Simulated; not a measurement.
# Sn2Ni2Co2, r2SCAN: a self-consistent calculation at fixed positions

Program: an electronic-structure code (development build), plane waves with its own PAW datasets. The cell is strained, with displaced atoms. It was generated, and needn't be a real material.

## Input

Lengths are in Å, energies in eV and positions fractional. Keys for the starting density, mixing and convergence are left out.

```yaml
crystal:
  lattice:
    - [2.01085, 3.530659, -0.039718]
    - [-2.064307, 3.561522, -0.006501]
    - [-0.04199, -0.033731, 5.314908]
  atoms:
    - { symbol: Sn, position: [0.313432, 0.323406, 0.23896] }
    - { symbol: Sn, position: [0.65717, 0.665589, 0.736446] }
    - { symbol: Ni, position: [0.329623, 0.338963, 0.74687] }
    - { symbol: Ni, position: [0.682135, 0.643432, 0.25733] }
    - { symbol: Co, position: [0.980854, 0.020378, 0.991278] }
    - { symbol: Co, position: [0.971845, 0.019816, 0.516574] }
kpoints:
  mp_grid: { grid: [5, 5, 4], shift: [0.0, 0.0, 0.5] }
magnetization:
  spin_polarized: false
scf:
  occupations: { method: fermi_dirac, width: 0.0194 }
  lower_state_search: "off"
hamiltonian:
  pseudopotentials: { kind: paw }
  xc: r2scan
basis:
  ecutwfc: 500
```

## Result

- Free energy: -34029.5584 eV per cell, -5671.5931 eV per atom (its zero depends on the PAW datasets)
- Energy extrapolated to zero smearing: -34029.5551 eV per cell
- Valence electrons: 98
- k-points at the start of the run: 50
- Spin: not polarised

Electrons near each atom are the smooth valence density's integral over a sphere (radii in Å: Sn 1.40, Ni 1.38, Co 1.39). The spheres may overlap, only waves up to 11 Å⁻¹ are summed, and the values aren't ionic charges.

| Atom | Electrons |
|---|---|
| Sn 1 | 12.75 |
| Sn 2 | 12.78 |
| Ni 3 | 18.25 |
| Ni 4 | 18.23 |
| Co 5 | 16.83 |
| Co 6 | 16.88 |

Long-wave Fourier components of the smooth valence density, as its integral over the cell times exp(-iG·r), in electrons:

| h k l | d, Å | Re | Im |
|---|---|---|---|
| 0 0 1 | 5.314 | -1.20 | 2.44 |
| 0 1 0 | 3.556 | 1.35 | -4.71 |
| 1 1 0 | 3.546 | 3.24 | -0.95 |
| 1 0 0 | 3.510 | 5.19 | 3.73 |
| 1 1 -1 | 2.967 | 11.1 | -2.67 |
| 0 1 1 | 2.966 | 8.96 | 1.32 |
| 1 0 -1 | 2.957 | -9.17 | -1.88 |
| 0 1 -1 | 2.945 | -7.62 | -4.14 |
| 1 1 1 | 2.932 | -10.3 | 3.86 |
| 1 0 1 | 2.901 | 10.6 | -2.35 |
| 0 0 2 | 2.657 | -16.8 | -2.73 |
| 1 1 -2 | 2.140 | 35.5 | 1.66 |
| 1 0 -2 | 2.139 | 35.9 | 3.49 |
| 0 1 2 | 2.136 | 36.7 | -2.14 |

This state isn't known to be the ground state.
